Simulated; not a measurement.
# EuSn3, PBE: a self-consistent calculation at fixed positions

Program: an electronic-structure code (development build), plane waves with its own PAW datasets. The cell is a known structure type with other elements put in, then strained and with its atoms displaced. It was generated, and needn't be a real material.

## Input

Lengths are in Å, energies in eV and positions fractional. Keys for the starting density, mixing and convergence are left out.

```yaml
crystal:
  lattice:
    - [4.980126, 0.006214, 0.013245]
    - [0.006214, 4.960341, -0.02119]
    - [0.013245, -0.02119, 4.968668]
  atoms:
    - { symbol: Eu, position: [0.96271, 0.043744, 0.030935] }
    - { symbol: Sn, position: [0.045255, 0.517543, 0.556716] }
    - { symbol: Sn, position: [0.564016, 0.024044, 0.522953] }
    - { symbol: Sn, position: [0.502259, 0.534434, 0.034078] }
kpoints:
  mp_grid: { grid: [4, 4, 4], shift: [0.0, 0.5, 0.5] }
magnetization:
  spin_polarized: false
scf:
  occupations: { method: fermi_dirac }
  lower_state_search: "off"
hamiltonian:
  pseudopotentials: { kind: paw }
  xc: pbe
basis:
  ecutwfc: 420
```

## Result

- Free energy: -26834.0994 eV per cell, -6708.5248 eV per atom (its zero depends on the PAW datasets)
- Energy extrapolated to zero smearing: -26833.6643 eV per cell
- Valence electrons: 59
- k-points at the start of the run: 32
- Spin: not polarised

Electrons near each atom are the smooth valence density's integral over a sphere (radii in Å: Eu 1.40, Sn 1.40). The spheres may overlap, only waves up to 11 Å⁻¹ are summed, and the values aren't ionic charges.

| Atom | Electrons |
|---|---|
| Eu 1 | 14.72 |
| Sn 2 | 12.11 |
| Sn 3 | 12.13 |
| Sn 4 | 12.11 |

Long-wave Fourier components of the smooth valence density, as its integral over the cell times exp(-iG·r), in electrons:

| h k l | d, Å | Re | Im |
|---|---|---|---|
| 1 0 0 | 4.980 | 2.22 | 4.54 |
| 0 0 1 | 4.968 | 2.46 | 0.56 |
| 0 1 0 | 4.960 | 1.85 | -1.68 |
| 1 0 1 | 3.527 | 2.36 | 3.30 |
| 0 1 -1 | 3.525 | 1.34 | 1.44 |
| 1 1 0 | 3.519 | 3.47 | 5.88 |
| 1 -1 0 | 3.510 | 0.47 | 11.1 |
| 1 0 -1 | 3.508 | 0.53 | -0.29 |
| 0 1 1 | 3.495 | 0.72 | -2.52 |
| 1 -1 1 | 2.880 | 30.6 | -4.18 |
| 1 1 -1 | 2.875 | 31.9 | -2.11 |
| 1 1 1 | 2.869 | 27.7 | -15.8 |
| 1 -1 -1 | 2.854 | 29.4 | 9.65 |
| 2 0 0 | 2.490 | 24.3 | -5.13 |

This state isn't known to be the ground state.
